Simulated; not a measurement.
# WCl6Ru2F6, PBE: a self-consistent calculation at fixed positions

Program: an electronic-structure code (development build), plane waves with its own PAW datasets. The cell is a stack of two films. It was generated, and needn't be a real material.

## Input

Lengths are in Å, energies in eV and positions fractional. Keys for the starting density, mixing and convergence are left out.

```yaml
crystal:
  lattice:
    - [5.70454, -0.009841, -0.002268]
    - [2.633898, 4.777525, 0.002561]
    - [-0.004312, 0.00815, 10.940108]
  atoms:
    - { symbol: W, position: [0.867092, 0.628223, 0.297724] }
    - { symbol: Cl, position: [0.152065, 0.628639, 0.434455] }
    - { symbol: Cl, position: [0.544571, 0.918235, 0.429581] }
    - { symbol: Cl, position: [0.846898, 0.342693, 0.432134] }
    - { symbol: Cl, position: [0.553122, 0.622055, 0.147699] }
    - { symbol: Cl, position: [0.149761, 0.318563, 0.153773] }
    - { symbol: Cl, position: [0.837158, 0.910789, 0.156447] }
    - { symbol: Ru, position: [0.186868, 0.879533, 0.848354] }
    - { symbol: Ru, position: [0.81568, 0.560342, 0.689481] }
    - { symbol: F, position: [0.980153, 0.319352, 0.818507] }
    - { symbol: F, position: [0.866086, 0.876285, 0.927398] }
    - { symbol: F, position: [0.03714, 0.758701, 0.718986] }
    - { symbol: F, position: [0.414582, 0.442961, 0.889953] }
    - { symbol: F, position: [0.512113, 0.864271, 0.774511] }
    - { symbol: F, position: [0.623701, 0.333765, 0.664649] }
kpoints:
  mp_grid: { grid: [4, 4, 2], shift: [0.5, 0.0, 0.0] }
magnetization:
  spin_polarized: false
scf:
  occupations: { method: fermi_dirac }
  lower_state_search: "off"
hamiltonian:
  pseudopotentials: { kind: paw }
  xc: pbe
basis:
  ecutwfc: 420
```

## Result

- Free energy: -33463.9261 eV per cell, -2230.9284 eV per atom (its zero depends on the PAW datasets)
- Energy extrapolated to zero smearing: -33463.7350 eV per cell
- Valence electrons: 130
- k-points at the start of the run: 16
- Spin: not polarised

Electrons near each atom are the smooth valence density's integral over a sphere (radii in Å: W 1.40, Cl 1.28, Ru 1.40, F 0.96). The spheres may overlap, only waves up to 11 Å⁻¹ are summed, and the values aren't ionic charges.

| Atom | Electrons |
|---|---|
| W 1 | 12.87 |
| Cl 2 | 6.30 |
| Cl 3 | 6.29 |
| Cl 4 | 6.37 |
| Cl 5 | 6.22 |
| Cl 6 | 6.24 |
| Cl 7 | 6.34 |
| Ru 8 | 14.95 |
| Ru 9 | 15.15 |
| F 10 | 6.72 |
| F 11 | 6.61 |
| F 12 | 6.71 |
| F 13 | 6.56 |
| F 14 | 6.70 |
| F 15 | 6.61 |

Long-wave Fourier components of the smooth valence density, as its integral over the cell times exp(-iG·r), in electrons:

| h k l | d, Å | Re | Im |
|---|---|---|---|
| 0 0 1 | 10.940 | 3.26 | 22.5 |
| 0 0 2 | 5.470 | -32.1 | 16.8 |
| 1 0 0 | 5.000 | 19.2 | 17.2 |
| 1 1 0 | 4.796 | -7.46 | -6.83 |
| 0 1 0 | 4.782 | -16.3 | 26.4 |
| 1 0 -1 | 4.550 | -3.81 | -13.9 |
| 1 0 1 | 4.545 | 5.06 | -12.1 |
| 1 1 1 | 4.393 | 17.9 | 21.9 |
| 1 1 -1 | 4.393 | 3.50 | -11.9 |
| 0 1 1 | 4.384 | 8.84 | 4.88 |
| 0 1 -1 | 4.379 | 15.9 | 0.04 |
| 1 0 -2 | 3.693 | -24.6 | -15.1 |
| 1 0 2 | 3.688 | 6.01 | -1.92 |
| 0 0 3 | 3.647 | -10.9 | -12.6 |

This state isn't known to be the ground state.
